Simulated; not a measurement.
# Au6Si2Sr2, PBE: a self-consistent calculation at fixed positions

Program: an electronic-structure code (development build), plane waves with its own PAW datasets. The cell is a known structure type with other elements put in, then strained and with its atoms displaced. It was generated, and needn't be a real material.

## Input

Lengths are in Å, energies in eV and positions fractional. Keys for the starting density, mixing and convergence are left out.

```yaml
crystal:
  lattice:
    - [6.091565, 0.001688, 0.005326]
    - [0.001688, 6.111505, -0.031644]
    - [0.004696, -0.027904, 5.373503]
  atoms:
    - { symbol: Au, position: [0.995418, 0.506023, 0.495215] }
    - { symbol: Au, position: [0.997891, 0.998658, 0.497425] }
    - { symbol: Au, position: [0.495232, 0.011508, 0.489651] }
    - { symbol: Au, position: [0.494461, 0.500151, 0.49862] }
    - { symbol: Au, position: [0.246372, 0.250535, 0.819734] }
    - { symbol: Au, position: [0.746116, 0.762101, 0.176709] }
    - { symbol: Si, position: [0.250691, 0.253408, 0.259761] }
    - { symbol: Si, position: [0.746953, 0.753487, 0.734676] }
    - { symbol: Sr, position: [0.244825, 0.743712, 0.993993] }
    - { symbol: Sr, position: [0.753194, 0.250134, 0.998867] }
kpoints:
  mp_grid: { grid: [3, 3, 4], shift: [0.0, 0.0, 0.5] }
magnetization:
  spin_polarized: false
scf:
  occupations: { method: fermi_dirac }
  lower_state_search: "off"
hamiltonian:
  pseudopotentials: { kind: paw }
  xc: pbe
basis:
  ecutwfc: 420
```

## Result

- Free energy: -87261.2101 eV per cell, -8726.1210 eV per atom (its zero depends on the PAW datasets)
- Energy extrapolated to zero smearing: -87261.1488 eV per cell
- Valence electrons: 142
- k-points at the start of the run: 18
- Spin: not polarised

Electrons near each atom are the smooth valence density's integral over a sphere (radii in Å: Au 1.40, Si 1.40, Sr 1.40). The spheres may overlap, only waves up to 11 Å⁻¹ are summed, and the values aren't ionic charges.

| Atom | Electrons |
|---|---|
| Au 1 | 17.98 |
| Au 2 | 17.99 |
| Au 3 | 18.00 |
| Au 4 | 17.98 |
| Au 5 | 18.07 |
| Au 6 | 18.07 |
| Si 7 | 3.76 |
| Si 8 | 3.69 |
| Sr 9 | 8.07 |
| Sr 10 | 8.07 |

Long-wave Fourier components of the smooth valence density, as its integral over the cell times exp(-iG·r), in electrons:

| h k l | d, Å | Re | Im |
|---|---|---|---|
| 0 1 0 | 6.111 | 0.87 | -0.47 |
| 1 0 0 | 6.092 | 0.33 | -0.38 |
| 0 0 1 | 5.373 | -36.0 | -1.46 |
| 1 1 0 | 4.316 | -21.0 | 2.47 |
| 1 -1 0 | 4.313 | 21.0 | 0.28 |
| 0 1 -1 | 4.056 | -21.4 | 2.11 |
| 1 0 1 | 4.033 | 22.3 | 1.54 |
| 1 0 -1 | 4.026 | -21.8 | -0.44 |
| 0 1 1 | 4.015 | 21.9 | -1.01 |
| 1 -1 1 | 3.378 | 1.21 | 3.36 |
| 1 1 -1 | 3.375 | -1.58 | -1.92 |
| 1 1 1 | 3.355 | 0.18 | 0.09 |
| 1 -1 -1 | 3.350 | -0.18 | 1.65 |
| 0 2 0 | 3.056 | 12.2 | -0.83 |

This state isn't known to be the ground state.
